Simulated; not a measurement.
# Na3InF6, PBE: a self-consistent calculation at fixed positions

Program: an electronic-structure code (development build), plane waves with its own PAW datasets. The cell is a known structure type with other elements put in, then strained and with its atoms displaced. It was generated, and needn't be a real material.

## Input

Lengths are in Å, energies in eV and positions fractional. Keys for the starting density, mixing and convergence are left out.

```yaml
crystal:
  lattice:
    - [0.044943, 4.095341, 4.09183]
    - [4.052737, 0.081768, 4.055005]
    - [4.096357, 4.102136, 0.038148]
  atoms:
    - { symbol: Na, position: [0.009748, 0.01166, 0.980726] }
    - { symbol: Na, position: [0.237523, 0.268848, 0.243336] }
    - { symbol: Na, position: [0.758391, 0.748455, 0.732543] }
    - { symbol: In, position: [0.505908, 0.494103, 0.494794] }
    - { symbol: F, position: [0.281803, 0.276274, 0.719651] }
    - { symbol: F, position: [0.722871, 0.718239, 0.276453] }
    - { symbol: F, position: [0.711673, 0.288033, 0.273452] }
    - { symbol: F, position: [0.29723, 0.699087, 0.717664] }
    - { symbol: F, position: [0.273975, 0.728852, 0.2776] }
    - { symbol: F, position: [0.717435, 0.281625, 0.722219] }
kpoints:
  mp_grid: { grid: [4, 4, 4], shift: [0.0, 0.5, 0.0] }
magnetization:
  spin_polarized: false
scf:
  occupations: { method: fermi_dirac }
  lower_state_search: "off"
hamiltonian:
  pseudopotentials: { kind: paw }
  xc: pbe
basis:
  ecutwfc: 420
```

## Result

- Free energy: -14908.7524 eV per cell, -1490.8752 eV per atom (its zero depends on the PAW datasets)
- Energy extrapolated to zero smearing: -14908.7524 eV per cell
- Valence electrons: 82
- k-points at the start of the run: 32
- Spin: not polarised

Electrons near each atom are the smooth valence density's integral over a sphere (radii in Å: Na 1.40, In 1.40, F 0.96). The spheres may overlap, only waves up to 11 Å⁻¹ are summed, and the values aren't ionic charges.

| Atom | Electrons |
|---|---|
| Na 1 | 8.49 |
| Na 2 | 8.09 |
| Na 3 | 8.08 |
| In 4 | 14.92 |
| F 5 | 6.86 |
| F 6 | 6.86 |
| F 7 | 6.90 |
| F 8 | 6.90 |
| F 9 | 6.84 |
| F 10 | 6.87 |

Long-wave Fourier components of the smooth valence density, as its integral over the cell times exp(-iG·r), in electrons:

| h k l | d, Å | Re | Im |
|---|---|---|---|
| 1 1 1 | 4.745 | -8.95 | -0.52 |
| 0 0 1 | 4.686 | -9.53 | 0.46 |
| 1 0 0 | 4.676 | -9.29 | -0.03 |
| 0 1 0 | 4.620 | -11.2 | -0.97 |
| 1 0 1 | 4.057 | 15.3 | -1.26 |
| 1 1 0 | 4.054 | 15.3 | -0.32 |
| 0 1 1 | 4.051 | 15.9 | -0.13 |
| 1 1 2 | 2.898 | 17.4 | 2.29 |
| 2 1 1 | 2.894 | 17.5 | 0.01 |
| 1 2 1 | 2.866 | 17.8 | -1.84 |
| 1 0 -1 | 2.866 | 17.6 | -1.42 |
| 0 1 -1 | 2.841 | 17.0 | -2.50 |
| 1 -1 0 | 2.836 | 18.0 | 0.08 |
| 2 1 2 | 2.473 | 1.93 | 0.14 |

This state isn't known to be the ground state.
